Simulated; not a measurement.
# Pb2Ti2O6, r2SCAN +U: a self-consistent calculation at fixed positions

Program: an electronic-structure code (development build), plane waves with its own PAW datasets. The cell matches entry 2107531 of the Crystallography Open Database, at 1.015 times its volume per atom.

## Input

Lengths are in Å, energies in eV and positions fractional. Keys for the starting density, mixing and convergence are left out.

```yaml
crystal:
  lattice:
    - [3.98440653, 3.98440653, 0.0]
    - [0.0, 3.98440653, 3.98440653]
    - [3.98440653, 0.0, 3.98440653]
  atoms:
    - { symbol: Pb, position: [0.0, 0.0, 0.0] }
    - { symbol: Pb, position: [0.5, 0.5, 0.5] }
    - { symbol: Ti, position: [0.25, 0.25, 0.25] }
    - { symbol: Ti, position: [0.75, 0.75, 0.75] }
    - { symbol: O, position: [0.0, 0.5, 0.0] }
    - { symbol: O, position: [0.5, 0.0, 0.5] }
    - { symbol: O, position: [0.0, 0.0, 0.5] }
    - { symbol: O, position: [0.5, 0.5, 0.0] }
    - { symbol: O, position: [0.0, 0.5, 0.5] }
    - { symbol: O, position: [0.5, 0.0, 0.0] }
kpoints:
  mp_grid: { grid: [4, 4, 4], shift: [0.0, 0.0, 0.0] }
magnetization:
  spin_polarized: false
scf:
  occupations: { method: fermi_dirac }
hamiltonian:
  pseudopotentials: { kind: paw }
  xc: r2scan
  hubbard:
    projectors: all-electron-ortho-atomic
    sites:
      - { species: Ti, l: d, u_eff: 1.72 }
      - { species: O, l: p, u_eff: 3.14 }
basis:
  ecutwfc: 500
```

## Result

- Free energy: -32260.8711 eV per cell, -3226.0871 eV per atom (its zero depends on the PAW datasets)
- Energy extrapolated to zero smearing: -32260.8711 eV per cell
- Valence electrons: 88
- k-points at the start of the run: 8
- Spin: not polarised

Electrons near each atom are the smooth valence density's integral over a sphere (radii in Å: Pb 1.40, Ti 1.40, O 0.95). The spheres may overlap, only waves up to 11 Å⁻¹ are summed, and the values aren't ionic charges.

| Atom | Electrons |
|---|---|
| Pb 1 | 11.71 |
| Pb 2 | 11.71 |
| Ti 3 | 11.54 |
| Ti 4 | 11.54 |
| O 5 | 5.77 |
| O 6 | 5.77 |
| O 7 | 5.77 |
| O 8 | 5.77 |
| O 9 | 5.77 |
| O 10 | 5.77 |

Eigenvalues of the Hubbard occupation matrices (for one spin):

- Ti 3 3d: 0.15 0.15 0.15 0.28 0.28
- Ti 4 3d: 0.15 0.15 0.15 0.28 0.28
- O 5 2p: 0.82 0.85 0.85
- O 6 2p: 0.82 0.85 0.85
- O 7 2p: 0.82 0.85 0.85
- O 8 2p: 0.82 0.85 0.85
- O 9 2p: 0.82 0.85 0.85
- O 10 2p: 0.82 0.85 0.85

Long-wave Fourier components of the smooth valence density, as its integral over the cell times exp(-iG·r), in electrons:

| h k l | d, Å | Re | Im |
|---|---|---|---|
| 0 1 1 | 3.984 | -8.64 | 0.00 |
| 1 0 1 | 3.984 | -8.64 | 0.00 |
| 1 1 0 | 3.984 | -8.64 | 0.00 |
| 0 1 -1 | 2.817 | 18.5 | 0.00 |
| 1 0 -1 | 2.817 | 18.5 | 0.00 |
| 1 1 2 | 2.817 | 18.5 | 0.00 |
| 1 2 1 | 2.817 | 18.5 | 0.00 |
| 1 -1 0 | 2.817 | 18.5 | 0.00 |
| 2 1 1 | 2.817 | 18.5 | 0.00 |
| 0 0 2 | 2.300 | 21.7 | 0.00 |
| 0 2 0 | 2.300 | 21.7 | 0.00 |
| 2 0 0 | 2.300 | 21.7 | 0.00 |
| 2 2 2 | 2.300 | 21.7 | 0.00 |
| 0 2 2 | 1.992 | 36.3 | 0.00 |

This state isn't known to be the ground state.
